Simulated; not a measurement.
# Te2Tm2, r2SCAN +U: a self-consistent calculation at fixed positions

Program: an electronic-structure code (development build), plane waves with its own PAW datasets. The cell matches entry 1540127 of the Crystallography Open Database, at 1.035 times its volume per atom.

## Input

Lengths are in Å, energies in eV and positions fractional. Keys for the starting density, mixing and convergence are left out.

```yaml
crystal:
  lattice:
    - [0.0, 6.11855369, 6.11855369]
    - [3.05927685, 0.0, 3.05927685]
    - [3.05927685, 3.05927685, 0.0]
  atoms:
    - { symbol: Te, position: [0.0, 0.0, 0.0] }
    - { symbol: Te, position: [0.5, 0.0, 0.0] }
    - { symbol: Tm, position: [0.25, 0.5, 0.5], spin: 2.0 }
    - { symbol: Tm, position: [0.75, 0.5, 0.5], spin: -2.0 }
kpoints:
  mp_grid: { grid: [3, 5, 5], shift: [0.5, 0.5, 0.5] }
magnetization:
  spin_polarized: true
scf:
  occupations: { method: fermi_dirac }
hamiltonian:
  pseudopotentials: { kind: paw }
  xc: r2scan
  hubbard:
    projectors: all-electron-ortho-atomic
    sites: [{ species: Tm, l: f, u_eff: 6.87 }]
basis:
  ecutwfc: 500
```

## Result

- Free energy: -39841.3474 eV per cell, -9960.3369 eV per atom (its zero depends on the PAW datasets)
- Energy extrapolated to zero smearing: -39841.3467 eV per cell
- Valence electrons: 78
- k-points at the start of the run: 24
- Spin: collinear
- Total spin moment of the cell: about 0.0 μB

Electrons near each atom are the smooth valence density's integral over a sphere (radii in Å: Te 1.40, Tm 1.40). The spheres may overlap, only waves up to 11 Å⁻¹ are summed, and the values aren't ionic charges. The spin moments are the program's own, from other spheres that don't overlap.

| Atom | Electrons | Spin moment, μB |
|---|---|---|
| Te 1 | 14.36 | 0.00 |
| Te 2 | 14.36 | 0.00 |
| Tm 3 | 20.92 | 1.02 |
| Tm 4 | 20.92 | -1.02 |

Long-wave Fourier components of the smooth valence density, as its integral over the cell times exp(-iG·r), in electrons:

| h k l | d, Å | Re | Im |
|---|---|---|---|
| 0 1 0 | 3.533 | -13.0 | 0.00 |
| 0 0 1 | 3.533 | -13.0 | 0.00 |
| 2 1 1 | 3.533 | -13.0 | 0.00 |
| 2 0 0 | 3.533 | -13.0 | 0.00 |
| 0 1 1 | 3.059 | 51.4 | 0.00 |
| 2 1 0 | 3.059 | 51.4 | 0.00 |
| 2 0 1 | 3.059 | 51.4 | 0.00 |
| 0 1 -1 | 2.163 | 38.5 | 0.00 |
| 2 2 1 | 2.163 | 38.5 | 0.00 |
| 2 1 2 | 2.163 | 38.5 | 0.00 |
| 2 0 -1 | 2.163 | 38.5 | 0.00 |
| 2 -1 0 | 2.163 | 38.5 | 0.00 |
| 4 1 1 | 2.163 | 38.5 | 0.00 |
| 2 2 0 | 1.845 | -11.2 | 0.00 |

This state isn't known to be the ground state. An open f shell has many self-consistent states, and a run often ends in a higher one.
